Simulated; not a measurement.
# SiRu2Mn, LDA with spin-orbit coupling: a self-consistent calculation at fixed positions

Program: an electronic-structure code (development build), plane waves with its own PAW datasets. The cell is a known structure type with other elements put in, at an estimated volume. It was generated, and needn't be a real material.

## Input

Lengths are in Å, energies in eV and positions fractional. Keys for the starting density, mixing and convergence are left out.

```yaml
crystal:
  lattice:
    - [0.0, 2.903053, 2.903053]
    - [2.903053, 0.0, 2.903053]
    - [2.903053, 2.903053, 0.0]
  atoms:
    - { symbol: Si, position: [0.5, 0.5, 0.5] }
    - { symbol: Ru, position: [0.25, 0.25, 0.25] }
    - { symbol: Ru, position: [0.75, 0.75, 0.75] }
    - { symbol: Mn, position: [0.0, 0.0, 0.0] }
kpoints:
  mp_grid: { grid: [5, 5, 5], shift: [0.0, 0.0, 0.0] }
magnetization:
  noncollinear: true
  spin_orbit: true
scf:
  occupations: { method: fermi_dirac, width: 0.0501 }
hamiltonian:
  pseudopotentials: { kind: paw_fr }
  xc: lda
basis:
  ecutwfc: 420
```

## Result

- Free energy: -15970.5760 eV per cell, -3992.6440 eV per atom (its zero depends on the PAW datasets)
- Energy extrapolated to zero smearing: -15970.5427 eV per cell
- Valence electrons: 51
- k-points at the start of the run: 10
- Spin: spinor wavefunctions, with every site's spin moment under 0.01 μB

Electrons near each atom are the smooth valence density's integral over a sphere (radii in Å: Si 1.40, Ru 1.40, Mn 1.40). The spheres may overlap, only waves up to 11 Å⁻¹ are summed, and the values aren't ionic charges.

| Atom | Electrons |
|---|---|
| Si 1 | 4.00 |
| Ru 2 | 15.58 |
| Ru 3 | 15.58 |
| Mn 4 | 15.20 |

Long-wave Fourier components of the smooth valence density, as the integral over the cell of the density times exp(-iG·r), in electrons:

| h k l | d, Å | Re | Im |
|---|---|---|---|
| 0 0 1 | 3.352 | 9.70 | 0.00 |
| 0 1 0 | 3.352 | 9.70 | 0.00 |
| 1 0 0 | 3.352 | 9.70 | 0.00 |
| 1 1 1 | 3.352 | 9.70 | 0.00 |
| 0 1 1 | 2.903 | -7.52 | 0.00 |
| 1 0 1 | 2.903 | -7.52 | 0.00 |
| 1 1 0 | 2.903 | -7.52 | 0.00 |
| 0 1 -1 | 2.053 | 19.7 | 0.00 |
| 1 0 -1 | 2.053 | 19.7 | 0.00 |
| 1 1 2 | 2.053 | 19.7 | 0.00 |
| 1 2 1 | 2.053 | 19.7 | 0.00 |
| 1 -1 0 | 2.053 | 19.7 | 0.00 |
| 2 1 1 | 2.053 | 19.7 | 0.00 |
| 1 1 -1 | 1.751 | 6.55 | 0.00 |

A later search on this cell and these settings reached a lower state, so the state above isn't the ground state.
